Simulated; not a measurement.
# Ir2Au4, PBE: a self-consistent calculation at fixed positions

Program: an electronic-structure code (development build), plane waves with its own PAW datasets. The cell is a known structure type with other elements put in, at an estimated volume. It was generated, and needn't be a real material.

## Input

Lengths are in Å, energies in eV and positions fractional. Keys for the starting density, mixing and convergence are left out.

```yaml
crystal:
  lattice:
    - [-2.919604, 2.919604, 2.569304]
    - [2.919604, -2.919604, 2.569304]
    - [2.919604, 2.919604, -2.569304]
  atoms:
    - { symbol: Ir, position: [0.25, 0.25, 0.0] }
    - { symbol: Ir, position: [0.75, 0.75, 0.0] }
    - { symbol: Au, position: [0.658, 0.158, 0.816] }
    - { symbol: Au, position: [0.158, 0.342, 0.5] }
    - { symbol: Au, position: [0.342, 0.842, 0.184] }
    - { symbol: Au, position: [0.842, 0.658, 0.5] }
kpoints:
  mp_grid: { grid: [5, 5, 4], shift: [0.5, 0.5, 0.0] }
magnetization:
  spin_polarized: false
scf:
  occupations: { method: fermi_dirac, width: 0.0717 }
  lower_state_search: "off"
hamiltonian:
  pseudopotentials: { kind: paw }
  xc: pbe
basis:
  ecutwfc: 420
```

## Result

- Free energy: -76462.0461 eV per cell, -12743.6744 eV per atom (its zero depends on the PAW datasets)
- Energy extrapolated to zero smearing: -76462.0106 eV per cell
- Valence electrons: 110
- k-points at the start of the run: 33
- Spin: not polarised

Electrons near each atom are the smooth valence density's integral over a sphere (radii in Å: Ir 1.40, Au 1.40). The spheres may overlap, only waves up to 11 Å⁻¹ are summed, and the values aren't ionic charges.

| Atom | Electrons |
|---|---|
| Ir 1 | 16.68 |
| Ir 2 | 16.68 |
| Au 3 | 18.28 |
| Au 4 | 18.28 |
| Au 5 | 18.28 |
| Au 6 | 18.28 |

Long-wave Fourier components of the smooth valence density, as its integral over the cell times exp(-iG·r), in electrons:

| h k l | d, Å | Re | Im |
|---|---|---|---|
| 0 0 1 | 4.129 | 7.94 | 0.00 |
| 1 -1 0 | 4.129 | 7.95 | 0.00 |
| 1 -1 1 | 2.920 | 0.95 | 0.00 |
| 1 -1 -1 | 2.920 | 0.95 | 0.00 |
| 1 1 -1 | 2.569 | 23.2 | 0.00 |
| 0 1 1 | 2.328 | 27.1 | 0.00 |
| 0 1 -2 | 2.328 | -27.1 | 0.00 |
| 1 0 1 | 2.328 | -27.1 | 0.00 |
| 1 0 -2 | 2.328 | 27.1 | 0.00 |
| 1 -2 0 | 2.328 | -27.1 | 0.00 |
| 1 -2 1 | 2.328 | 27.1 | 0.00 |
| 2 -1 0 | 2.328 | 27.1 | 0.00 |
| 2 -1 -1 | 2.328 | -27.1 | 0.00 |
| 0 2 -1 | 2.181 | -22.9 | 0.00 |

This state isn't known to be the ground state.
